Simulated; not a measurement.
# Sb2Ag2Mg2, r2SCAN: a self-consistent calculation at fixed positions

Program: an electronic-structure code (development build), plane waves with its own PAW datasets. The cell is strained, with displaced atoms. It was generated, and needn't be a real material.

## Input

Lengths are in Å, energies in eV and positions fractional. Keys for the starting density, mixing and convergence are left out.

```yaml
crystal:
  lattice:
    - [4.462289, 0.003521, -0.122402]
    - [0.003521, 4.442148, -0.094745]
    - [-0.190796, -0.147686, 6.904368]
  atoms:
    - { symbol: Sb, position: [0.26545, 0.324162, 0.743936] }
    - { symbol: Sb, position: [0.711553, 0.765612, 0.270985] }
    - { symbol: Ag, position: [0.74195, 0.237391, 0.014134] }
    - { symbol: Ag, position: [0.226245, 0.7441, 0.99029] }
    - { symbol: Mg, position: [0.213836, 0.237931, 0.340273] }
    - { symbol: Mg, position: [0.729515, 0.730954, 0.666044] }
kpoints:
  mp_grid: { grid: [4, 4, 3], shift: [0.5, 0.0, 0.5] }
magnetization:
  spin_polarized: false
scf:
  occupations: { method: gaussian, width: 0.0512 }
  lower_state_search: "off"
hamiltonian:
  pseudopotentials: { kind: paw }
  xc: r2scan
basis:
  ecutwfc: 500
```

## Result

- Free energy: -32059.7804 eV per cell, -5343.2967 eV per atom (its zero depends on the PAW datasets)
- Energy extrapolated to zero smearing: -32059.7789 eV per cell
- Valence electrons: 88
- k-points at the start of the run: 24
- Spin: not polarised

Electrons near each atom are the smooth valence density's integral over a sphere (radii in Å: Sb 1.40, Ag 1.40, Mg 1.40). The spheres may overlap, only waves up to 11 Å⁻¹ are summed, and the values aren't ionic charges.

| Atom | Electrons |
|---|---|
| Sb 1 | 13.32 |
| Sb 2 | 13.24 |
| Ag 3 | 18.09 |
| Ag 4 | 18.18 |
| Mg 5 | 8.74 |
| Mg 6 | 8.80 |

Long-wave Fourier components of the smooth valence density, as the integral over the cell of the density times exp(-iG·r), in electrons:

| h k l | d, Å | Re | Im |
|---|---|---|---|
| 0 0 1 | 6.892 | 23.0 | -0.17 |
| 1 0 0 | 4.457 | -1.55 | 0.02 |
| 0 1 0 | 4.439 | -3.76 | 1.18 |
| 1 0 -1 | 3.840 | -8.68 | 0.01 |
| 0 1 -1 | 3.807 | -3.83 | 6.58 |
| 0 1 1 | 3.662 | 5.18 | -7.78 |
| 1 0 1 | 3.652 | 10.9 | -1.29 |
| 0 0 2 | 3.446 | 1.07 | 1.34 |
| 1 -1 0 | 3.146 | 5.56 | 6.48 |
| 1 1 0 | 3.145 | -4.92 | 3.79 |
| 1 1 -1 | 2.939 | 39.1 | 5.28 |
| 1 -1 -1 | 2.871 | -33.6 | -2.65 |
| 1 -1 1 | 2.852 | -32.0 | -1.54 |
| 1 0 -2 | 2.802 | -8.96 | -2.06 |

This state isn't known to be the ground state.
